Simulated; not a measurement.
# Zn2Tb2, a composed functional: a self-consistent calculation at fixed positions

Program: an electronic-structure code (development build), plane waves with its own PAW datasets. The cell is strained, with displaced atoms. It was generated, and needn't be a real material.

## Input

Lengths are in Å, energies in eV and positions fractional. Keys for the starting density, mixing and convergence are left out.

```yaml
crystal:
  lattice:
    - [3.603313, 0.010481, -3.586719]
    - [-0.001919, 3.635059, -0.012399]
    - [3.676206, -0.014318, 3.659612]
  atoms:
    - { symbol: Zn, position: [0.006157, 0.499471, 0.514927] }
    - { symbol: Zn, position: [0.474036, 0.479027, 0.990821] }
    - { symbol: Tb, position: [0.00278, 0.983315, 0.006644] }
    - { symbol: Tb, position: [0.506288, 0.99482, 0.495486] }
kpoints:
  mp_grid: { grid: [4, 5, 4], shift: [0.5, 0.0, 0.0] }
magnetization:
  spin_polarized: false
scf:
  occupations: { method: fermi_dirac, width: 0.0101 }
  lower_state_search: "off"
hamiltonian:
  pseudopotentials: { kind: paw }
  xc: { exchange: pbe, correlation: lyp }
basis:
  ecutwfc: 420
```

## Result

- Free energy: -26500.4185 eV per cell, -6625.1046 eV per atom (its zero depends on the PAW datasets)
- Energy extrapolated to zero smearing: -26500.4154 eV per cell
- Valence electrons: 62
- k-points at the start of the run: 40
- Spin: not polarised

Electrons near each atom are the smooth valence density's integral over a sphere (radii in Å: Zn 1.40, Tb 1.40). The spheres may overlap, only waves up to 11 Å⁻¹ are summed, and the values aren't ionic charges.

| Atom | Electrons |
|---|---|
| Zn 1 | 11.22 |
| Zn 2 | 11.22 |
| Tb 3 | 16.92 |
| Tb 4 | 16.92 |

Long-wave Fourier components of the smooth valence density, as its integral over the cell times exp(-iG·r), in electrons:

| h k l | d, Å | Re | Im |
|---|---|---|---|
| 0 0 1 | 5.187 | 0.02 | 0.50 |
| 1 0 0 | 5.084 | 0.14 | -1.77 |
| 1 0 1 | 3.639 | 8.10 | -1.76 |
| 0 1 0 | 3.635 | 7.80 | 0.56 |
| 1 0 -1 | 3.623 | 7.81 | -2.09 |
| 0 1 -1 | 2.985 | -0.14 | 1.83 |
| 0 1 1 | 2.969 | 0.11 | -2.32 |
| 1 1 0 | 2.963 | -0.41 | 3.83 |
| 1 -1 0 | 2.951 | -0.05 | 0.03 |
| 0 0 2 | 2.594 | 35.8 | -0.83 |
| 1 1 -1 | 2.575 | 35.6 | 3.21 |
| 1 -1 1 | 2.573 | 35.6 | -2.48 |
| 1 1 1 | 2.571 | 35.3 | 2.35 |
| 1 -1 -1 | 2.557 | 35.6 | -1.64 |

A later search on this cell and these settings reached a state 65 meV per atom lower, so the state above isn't the ground state.
